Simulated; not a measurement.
# F6CsBr, PBE: a self-consistent calculation at fixed positions

Program: an electronic-structure code (development build), plane waves with its own PAW datasets. The cell is strained, with displaced atoms. It was generated, and needn't be a real material.

## Input

Lengths are in Å, energies in eV and positions fractional. Keys for the starting density, mixing and convergence are left out.

```yaml
crystal:
  lattice:
    - [5.183714, -0.008807, 0.02994]
    - [-0.595649, 5.13768, 0.049762]
    - [-0.556278, -0.602116, 5.150618]
  atoms:
    - { symbol: F, position: [0.066093, 0.849671, 0.66023] }
    - { symbol: F, position: [0.734338, 0.087412, 0.849662] }
    - { symbol: F, position: [0.790505, 0.678605, 0.068267] }
    - { symbol: F, position: [0.938243, 0.186231, 0.283678] }
    - { symbol: F, position: [0.275426, 0.936487, 0.205971] }
    - { symbol: F, position: [0.195057, 0.317613, 0.906745] }
    - { symbol: Cs, position: [0.513895, 0.518182, 0.517858] }
    - { symbol: Br, position: [0.974111, 0.002444, 0.995923] }
kpoints:
  mp_grid: { grid: [4, 4, 4], shift: [0.0, 0.5, 0.0] }
magnetization:
  spin_polarized: false
scf:
  occupations: { method: fermi_dirac, width: 0.102 }
  lower_state_search: "off"
hamiltonian:
  pseudopotentials: { kind: paw }
  xc: pbe
basis:
  ecutwfc: 420
```

## Result

- Free energy: -13297.5173 eV per cell, -1662.1897 eV per atom (its zero depends on the PAW datasets)
- Energy extrapolated to zero smearing: -13297.5173 eV per cell
- Valence electrons: 58
- k-points at the start of the run: 32
- Spin: not polarised

Electrons near each atom are the smooth valence density's integral over a sphere (radii in Å: F 0.96, Cs 1.40, Br 1.40). The spheres may overlap, only waves up to 11 Å⁻¹ are summed, and the values aren't ionic charges.

| Atom | Electrons |
|---|---|
| F 1 | 6.66 |
| F 2 | 6.93 |
| F 3 | 6.66 |
| F 4 | 6.74 |
| F 5 | 6.71 |
| F 6 | 6.64 |
| Cs 7 | 6.70 |
| Br 8 | 8.64 |

Long-wave Fourier components of the smooth valence density, as its integral over the cell times exp(-iG·r), in electrons:

| h k l | d, Å | Re | Im |
|---|---|---|---|
| 0 0 1 | 5.160 | 10.7 | -0.23 |
| 1 0 0 | 5.115 | 12.7 | 1.00 |
| 0 1 0 | 5.108 | 10.9 | -0.86 |
| 1 -1 0 | 3.869 | 11.5 | 0.58 |
| 1 0 -1 | 3.857 | 6.91 | 3.49 |
| 0 1 -1 | 3.839 | 4.96 | -1.55 |
| 0 1 1 | 3.452 | 4.96 | -3.85 |
| 1 0 1 | 3.444 | 4.42 | 3.11 |
| 1 1 0 | 3.404 | 8.03 | -2.66 |
| 1 -1 -1 | 3.103 | 4.75 | 1.33 |
| 1 -1 1 | 3.088 | 1.32 | 5.32 |
| 1 1 -1 | 3.053 | 4.10 | 0.58 |
| 1 1 1 | 2.668 | -25.3 | 1.23 |
| 0 0 2 | 2.580 | -3.54 | 0.01 |

This state isn't known to be the ground state.
